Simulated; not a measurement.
# Ge2Br6Rb2, HSE06: a self-consistent calculation at fixed positions

Program: an electronic-structure code (development build), plane waves with its own PAW datasets. The cell is a known structure type with other elements put in, then strained and with its atoms displaced. It was generated, and needn't be a real material.

## Input

Lengths are in Å, energies in eV and positions fractional. Keys for the starting density, mixing and convergence are left out.

```yaml
crystal:
  lattice:
    - [8.156915, -0.032631, 0.175108]
    - [-0.028354, 7.049964, 0.108938]
    - [-1.544247, 0.094019, 5.719811]
  atoms:
    - { symbol: Ge, position: [0.12926, 0.252344, 0.105931] }
    - { symbol: Ge, position: [0.871541, 0.770619, 0.906713] }
    - { symbol: Br, position: [0.137167, 0.253443, 0.667102] }
    - { symbol: Br, position: [0.90057, 0.775674, 0.298941] }
    - { symbol: Br, position: [0.340481, 0.014838, 0.199332] }
    - { symbol: Br, position: [0.694498, 0.525125, 0.775993] }
    - { symbol: Br, position: [0.657121, 0.002256, 0.768016] }
    - { symbol: Br, position: [0.310972, 0.469306, 0.184134] }
    - { symbol: Rb, position: [0.69284, 0.224615, 0.357353] }
    - { symbol: Rb, position: [0.308672, 0.731714, 0.70688] }
kpoints:
  mp_grid: { grid: [1, 2, 2], shift: [0, 0, 0] }
magnetization:
  spin_polarized: false
scf:
  occupations: { method: fermi_dirac }
hamiltonian:
  pseudopotentials: { kind: paw }
  xc: hse06
basis:
  ecutwfc: 420
```

## Result

The hybrid ran on the mesh above. Its free energy and density were then corrected to a 3×3×3 mesh, by adding the change that a PBE run showed between the two meshes.

- Free energy: -31850.6909 eV per cell, -3185.0691 eV per atom (its zero depends on the PAW datasets)
- Valence electrons: 88
- k-points at the start of the run: 4
- Spin: not polarised

Electrons near each atom are the smooth valence density's integral over a sphere (radii in Å: Ge 1.40, Br 1.40, Rb 1.40). The spheres may overlap, only waves up to 11 Å⁻¹ are summed, and the values aren't ionic charges.

| Atom | Electrons |
|---|---|
| Ge 1 | 13.07 |
| Ge 2 | 13.06 |
| Br 3 | 6.10 |
| Br 4 | 6.19 |
| Br 5 | 6.19 |
| Br 6 | 6.20 |
| Br 7 | 6.21 |
| Br 8 | 6.37 |
| Rb 9 | 7.48 |
| Rb 10 | 7.45 |

Long-wave Fourier components of the smooth valence density, as the integral over the cell of the density times exp(-iG·r), in electrons:

| h k l | d, Å | Re | Im |
|---|---|---|---|
| 1 0 0 | 7.921 | 10.4 | -1.09 |
| 0 1 0 | 7.047 | 2.90 | -1.04 |
| 0 0 1 | 5.750 | 14.7 | 0.79 |
| 1 0 -1 | 5.296 | 21.1 | -0.63 |
| 1 -1 0 | 5.265 | 13.5 | 2.29 |
| 1 1 0 | 5.265 | -14.7 | 4.46 |
| 0 1 1 | 4.524 | -17.2 | 1.66 |
| 0 1 -1 | 4.389 | 16.9 | 4.55 |
| 1 -1 -1 | 4.293 | 17.5 | 1.24 |
| 1 0 1 | 4.199 | -0.04 | -4.38 |
| 1 1 -1 | 4.177 | -16.7 | -1.29 |
| 2 0 0 | 3.960 | -18.2 | 0.07 |
| 2 0 -1 | 3.703 | -0.01 | 6.51 |
| 1 1 1 | 3.643 | -13.4 | 2.23 |

This state isn't known to be the ground state.
